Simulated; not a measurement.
# O6CaBa2W, PBE: a self-consistent calculation at fixed positions

Program: an electronic-structure code (development build), plane waves with its own PAW datasets. The cell matches entry 1529016 of the Crystallography Open Database, at 1.032 times its volume per atom.

## Input

Lengths are in Å, energies in eV and positions fractional. Keys for the starting density, mixing and convergence are left out.

```yaml
crystal:
  lattice:
    - [0.0, 5.992533, 0.0]
    - [5.992533, 0.0, 0.0]
    - [2.996266, 2.996266, -4.242774]
  atoms:
    - { symbol: O, position: [0.275, 0.211, 0.0] }
    - { symbol: O, position: [0.211, 0.725, 0.0] }
    - { symbol: O, position: [0.725, 0.789, 0.0] }
    - { symbol: O, position: [0.789, 0.275, 0.0] }
    - { symbol: Ca, position: [0.5, 0.5, 0.0] }
    - { symbol: Ba, position: [0.75, 0.25, 0.5] }
    - { symbol: Ba, position: [0.25, 0.75, 0.5] }
    - { symbol: W, position: [0.0, 0.0, 0.0] }
    - { symbol: O, position: [0.223, 0.223, 0.554] }
    - { symbol: O, position: [0.777, 0.777, 0.446] }
kpoints:
  mp_grid: { grid: [4, 4, 4], shift: [0.0, 0.0, 0.5] }
magnetization:
  spin_polarized: false
scf:
  occupations: { method: fermi_dirac }
  lower_state_search: "off"
hamiltonian:
  pseudopotentials: { kind: paw }
  xc: pbe
basis:
  ecutwfc: 420
```

## Result

- Free energy: -27517.8513 eV per cell, -2751.7851 eV per atom (its zero depends on the PAW datasets)
- Energy extrapolated to zero smearing: -27517.8513 eV per cell
- Valence electrons: 80
- k-points at the start of the run: 12
- Spin: not polarised

Electrons near each atom are the smooth valence density's integral over a sphere (radii in Å: O 0.95, Ca 1.40, Ba 1.40, W 1.40). The spheres may overlap, only waves up to 11 Å⁻¹ are summed, and the values aren't ionic charges.

| Atom | Electrons |
|---|---|
| O 1 | 5.66 |
| O 2 | 5.66 |
| O 3 | 5.66 |
| O 4 | 5.66 |
| Ca 5 | 8.90 |
| Ba 6 | 7.36 |
| Ba 7 | 7.36 |
| W 8 | 12.87 |
| O 9 | 5.72 |
| O 10 | 5.72 |

Long-wave Fourier components of the smooth valence density, as the integral over the cell of the density times exp(-iG·r), in electrons:

| h k l | d, Å | Re | Im |
|---|---|---|---|
| 0 1 1 | 4.895 | 5.47 | 0.00 |
| 1 0 1 | 4.895 | 5.47 | 0.00 |
| 0 1 0 | 4.895 | 5.47 | 0.00 |
| 1 0 0 | 4.895 | 5.47 | 0.00 |
| 0 0 1 | 4.243 | 17.0 | 0.00 |
| 1 1 1 | 4.237 | 15.4 | 0.00 |
| 1 -1 0 | 4.237 | 15.4 | 0.00 |
| 1 1 2 | 2.998 | 10.4 | 0.00 |
| 1 1 0 | 2.998 | 10.4 | 0.00 |
| 1 -1 1 | 2.998 | 10.4 | 0.00 |
| 1 -1 -1 | 2.998 | 10.4 | 0.00 |
| 0 2 1 | 2.996 | 12.0 | 0.00 |
| 2 0 1 | 2.996 | 12.0 | 0.00 |
| 0 1 2 | 2.558 | -2.37 | 0.00 |

This state isn't known to be the ground state.
